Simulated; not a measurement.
# Li2Be2B2O6, a composed functional: a self-consistent calculation at fixed positions

Program: an electronic-structure code (development build), plane waves with its own PAW datasets. The cell matches entry 4337785 of the Crystallography Open Database, at 1.049 times its volume per atom.

## Input

Lengths are in Å, energies in eV and positions fractional. Keys for the starting density, mixing and convergence are left out.

```yaml
crystal:
  lattice:
    - [4.700778, 0.0, 0.0]
    - [2.30709, 4.165523, 0.0]
    - [1.849796, 1.515854, 5.491069]
  atoms:
    - { symbol: Li, position: [0.7419, 0.1288, 0.1632] }
    - { symbol: Li, position: [0.2581, 0.8712, 0.8368] }
    - { symbol: Be, position: [0.3572, 0.7275, 0.3424] }
    - { symbol: Be, position: [0.6428, 0.2725, 0.6576] }
    - { symbol: B, position: [0.0705, 0.403, 0.2692] }
    - { symbol: B, position: [0.9295, 0.597, 0.7308] }
    - { symbol: O, position: [0.1246, 0.688, 0.20826] }
    - { symbol: O, position: [0.8754, 0.312, 0.79174] }
    - { symbol: O, position: [0.3294, 0.0983, 0.2598] }
    - { symbol: O, position: [0.6706, 0.9017, 0.7402] }
    - { symbol: O, position: [0.2565, 0.5768, 0.66029] }
    - { symbol: O, position: [0.7435, 0.4232, 0.33971] }
kpoints:
  mp_grid: { grid: [5, 5, 4], shift: [0.5, 0.0, 0.0] }
magnetization:
  spin_polarized: false
scf:
  occupations: { method: fermi_dirac }
  lower_state_search: "off"
hamiltonian:
  pseudopotentials: { kind: paw }
  xc:
    exchange: { pbe: { weight: 1.0, kappa: 0.504, mu: 0.1701 } }
    correlation: pbe
basis:
  ecutwfc: 420
```

## Result

- Free energy: -4283.4818 eV per cell, -356.9568 eV per atom (its zero depends on the PAW datasets)
- Energy extrapolated to zero smearing: -4283.4818 eV per cell
- Valence electrons: 52
- k-points at the start of the run: 51
- Spin: not polarised

Electrons near each atom are the smooth valence density's integral over a sphere (radii in Å: Li 1.40, Be 1.31, B 1.15, O 0.95). The spheres may overlap, only waves up to 11 Å⁻¹ are summed, and the values aren't ionic charges.

| Atom | Electrons |
|---|---|
| Li 1 | 3.48 |
| Li 2 | 3.48 |
| Be 3 | 4.03 |
| Be 4 | 4.03 |
| B 5 | 5.04 |
| B 6 | 5.04 |
| O 7 | 5.90 |
| O 8 | 5.90 |
| O 9 | 5.92 |
| O 10 | 5.92 |
| O 11 | 5.91 |
| O 12 | 5.91 |

Long-wave Fourier components of the smooth valence density, as its integral over the cell times exp(-iG·r), in electrons:

| h k l | d, Å | Re | Im |
|---|---|---|---|
| 0 0 1 | 5.491 | -3.14 | 0.00 |
| 1 0 0 | 4.060 | 3.62 | 0.00 |
| 0 1 0 | 4.015 | -4.54 | 0.00 |
| 1 1 1 | 3.890 | -1.41 | 0.00 |
| 0 1 1 | 3.752 | 1.37 | 0.00 |
| 1 1 0 | 3.745 | 1.02 | 0.00 |
| 1 0 1 | 3.545 | -3.40 | 0.00 |
| 1 0 -1 | 3.042 | 7.10 | 0.00 |
| 0 1 -1 | 2.895 | 7.93 | 0.00 |
| 1 1 2 | 2.804 | 17.6 | 0.00 |
| 0 0 2 | 2.745 | -23.5 | 0.00 |
| 1 1 -1 | 2.646 | 0.90 | 0.00 |
| 0 1 2 | 2.614 | 4.77 | 0.00 |
| 1 0 2 | 2.463 | -7.59 | 0.00 |

This state isn't known to be the ground state.
